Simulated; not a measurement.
# CdSe2, r2SCAN: a self-consistent calculation at fixed positions

Program: an electronic-structure code (development build), plane waves with its own PAW datasets. The cell is a crystal's, with a point defect. It was generated, and needn't be a real material.

## Input

Lengths are in Å, energies in eV and positions fractional. Keys for the starting density, mixing and convergence are left out.

```yaml
crystal:
  lattice:
    - [1.913195, 3.323778, -0.058305]
    - [-1.790467, 3.252921, 0.005861]
    - [-0.119882, -0.056569, 6.737662]
  atoms:
    - { symbol: Cd, position: [0.964342, 0.088841, 0.996062] }
    - { symbol: Se, position: [0.381843, 0.270098, 0.232203] }
    - { symbol: Se, position: [0.688404, 0.638305, 0.773226] }
kpoints:
  mp_grid: { grid: [6, 6, 3], shift: [0.0, 0.5, 0.0] }
magnetization:
  spin_polarized: false
scf:
  occupations: { method: fermi_dirac }
  lower_state_search: "off"
hamiltonian:
  pseudopotentials: { kind: paw }
  xc: r2scan
basis:
  ecutwfc: 500
```

## Result

- Free energy: -19223.3177 eV per cell, -6407.7726 eV per atom (its zero depends on the PAW datasets)
- Energy extrapolated to zero smearing: -19223.2367 eV per cell
- Valence electrons: 52
- k-points at the start of the run: 54
- Spin: not polarised

Electrons near each atom are the smooth valence density's integral over a sphere (radii in Å: Cd 1.40, Se 1.40). The spheres may overlap, only waves up to 11 Å⁻¹ are summed, and the values aren't ionic charges.

| Atom | Electrons |
|---|---|
| Cd 1 | 18.99 |
| Se 2 | 14.88 |
| Se 3 | 15.02 |

Long-wave Fourier components of the smooth valence density, as its integral over the cell times exp(-iG·r), in electrons:

| h k l | d, Å | Re | Im |
|---|---|---|---|
| 0 0 1 | 6.734 | 21.9 | 0.39 |
| 0 0 2 | 3.367 | -7.98 | 1.49 |
| 1 1 0 | 3.286 | 1.45 | -5.48 |
| 1 0 0 | 3.277 | 1.06 | 6.03 |
| 0 1 0 | 3.174 | 3.09 | -9.95 |
| 1 0 -1 | 2.992 | 28.8 | -0.57 |
| 1 1 -1 | 2.971 | -7.16 | -6.36 |
| 1 1 1 | 2.936 | 29.2 | -3.21 |
| 1 0 1 | 2.903 | -5.64 | 7.70 |
| 0 1 1 | 2.896 | -8.36 | -12.2 |
| 0 1 -1 | 2.847 | 27.9 | -1.78 |
| 1 0 -2 | 2.395 | 24.8 | -0.64 |
| 1 1 -2 | 2.370 | 15.4 | -3.66 |
| 0 1 2 | 2.336 | 12.2 | -4.70 |

This state isn't known to be the ground state.
